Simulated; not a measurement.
# I2, PBE: a self-consistent calculation at fixed positions

Program: an electronic-structure code (development build), plane waves with its own PAW datasets. The system is an isolated atom, molecule or cluster in a periodic box.

## Input

Lengths are in Å, energies in eV and positions fractional. Keys for the starting density, mixing and convergence are left out.

```yaml
crystal:
  lattice:
    - [7.125433, 0.0, 0.0]
    - [0.0, 7.134502, 0.0]
    - [0.0, 0.0, 7.437706]
  atoms:
    - { symbol: I, position: [0.348758, 0.480531, 0.190894] }
    - { symbol: I, position: [0.538051, 0.678951, 0.390857] }
kpoints:
  mp_grid: { grid: [1, 1, 1], shift: [0.0, 0.0, 0.0] }
magnetization:
  spin_polarized: false
scf:
  occupations: { method: fermi_dirac }
  lower_state_search: "off"
hamiltonian:
  pseudopotentials: { kind: paw }
  xc: pbe
basis:
  ecutwfc: 420
```

## Result

- Free energy: -15025.1270 eV per cell, -7512.5635 eV per atom (its zero depends on the PAW datasets)
- Energy extrapolated to zero smearing: -15025.1270 eV per cell
- Valence electrons: 34
- k-points at the start of the run: 1
- Spin: not polarised

Electrons near each atom are the smooth valence density's integral over a sphere (radii in Å: I 1.40). The spheres may overlap, only waves up to 11 Å⁻¹ are summed, and the values aren't ionic charges.

| Atom | Electrons |
|---|---|
| I 1 | 15.16 |
| I 2 | 15.16 |

Long-wave Fourier components of the smooth valence density, as its integral over the cell times exp(-iG·r), in electrons:

| h k l | d, Å | Re | Im |
|---|---|---|---|
| 0 0 1 | 7.438 | -6.33 | -24.1 |
| 0 1 0 | 7.135 | -21.7 | 11.9 |
| 1 0 0 | 7.125 | -23.7 | -8.80 |
| 0 1 1 | 5.149 | 6.05 | 6.39 |
| 0 1 -1 | 5.149 | -6.68 | -26.8 |
| 1 0 1 | 5.145 | -0.94 | 9.51 |
| 1 0 -1 | 5.145 | 15.9 | -22.6 |
| 1 1 0 | 5.042 | 9.50 | -1.39 |
| 1 -1 0 | 5.042 | 17.9 | 20.7 |
| 1 1 1 | 4.173 | 2.77 | 6.51 |
| 1 1 -1 | 4.173 | -2.33 | 20.8 |
| 1 -1 1 | 4.173 | 11.7 | -17.2 |
| 1 -1 -1 | 4.173 | -17.9 | 8.81 |
| 0 0 2 | 3.719 | -6.46 | 3.64 |

This state isn't known to be the ground state.
